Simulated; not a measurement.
# Si2Ti6B, PBE: a self-consistent calculation at fixed positions

Program: an electronic-structure code (development build), plane waves with its own PAW datasets. The cell is strained, with displaced atoms. It was generated, and needn't be a real material.

## Input

Lengths are in Å, energies in eV and positions fractional. Keys for the starting density, mixing and convergence are left out.

```yaml
crystal:
  lattice:
    - [3.461916, 5.997296, -0.004793]
    - [-3.46546, 5.999343, -0.001196]
    - [-0.001765, -0.001697, 3.400515]
  atoms:
    - { symbol: Si, position: [0.341891, 0.305756, 0.452896] }
    - { symbol: Si, position: [0.655332, 0.673419, 0.523242] }
    - { symbol: Ti, position: [0.587428, 0.403282, 0.001538] }
    - { symbol: Ti, position: [0.39168, 0.977076, 0.050202] }
    - { symbol: Ti, position: [0.023241, 0.640296, 0.034824] }
    - { symbol: Ti, position: [0.253087, 0.775917, 0.526459] }
    - { symbol: Ti, position: [0.795321, 0.988218, 0.403465] }
    - { symbol: Ti, position: [0.026053, 0.198731, 0.532985] }
    - { symbol: B, position: [0.064827, 0.957946, 0.008865] }
kpoints:
  mp_grid: { grid: [3, 3, 5], shift: [0.0, 0.0, 0.5] }
magnetization:
  spin_polarized: false
scf:
  occupations: { method: fermi_dirac }
  lower_state_search: "off"
hamiltonian:
  pseudopotentials: { kind: paw }
  xc: pbe
basis:
  ecutwfc: 420
```

## Result

- Free energy: -16428.8670 eV per cell, -1825.4297 eV per atom (its zero depends on the PAW datasets)
- Energy extrapolated to zero smearing: -16428.7437 eV per cell
- Valence electrons: 83
- k-points at the start of the run: 23
- Spin: not polarised

Electrons near each atom are the smooth valence density's integral over a sphere (radii in Å: Si 1.40, Ti 1.40, B 1.15). The spheres may overlap, only waves up to 11 Å⁻¹ are summed, and the values aren't ionic charges.

| Atom | Electrons |
|---|---|
| Si 1 | 3.43 |
| Si 2 | 3.46 |
| Ti 3 | 10.80 |
| Ti 4 | 11.14 |
| Ti 5 | 10.93 |
| Ti 6 | 11.51 |
| Ti 7 | 11.08 |
| Ti 8 | 11.08 |
| B 9 | 3.13 |

Long-wave Fourier components of the smooth valence density, as its integral over the cell times exp(-iG·r), in electrons:

| h k l | d, Å | Re | Im |
|---|---|---|---|
| 0 1 0 | 6.001 | 10.6 | 5.32 |
| 1 1 0 | 5.998 | 11.4 | -0.73 |
| 1 0 0 | 5.997 | 5.37 | -5.85 |
| 1 2 0 | 3.464 | -12.2 | -6.79 |
| 1 -1 0 | 3.464 | -6.65 | -4.80 |
| 2 1 0 | 3.462 | -14.0 | 6.60 |
| 0 0 1 | 3.401 | -0.24 | -6.30 |
| 0 2 0 | 3.000 | 2.34 | 1.40 |
| 2 2 0 | 2.999 | -3.11 | -0.78 |
| 2 0 0 | 2.999 | 5.41 | -0.71 |
| 1 0 -1 | 2.960 | -13.9 | -0.10 |
| 1 1 -1 | 2.959 | -13.8 | 0.97 |
| 0 1 1 | 2.959 | -9.17 | -2.72 |
| 0 1 -1 | 2.958 | -12.3 | 6.57 |

This state isn't known to be the ground state.
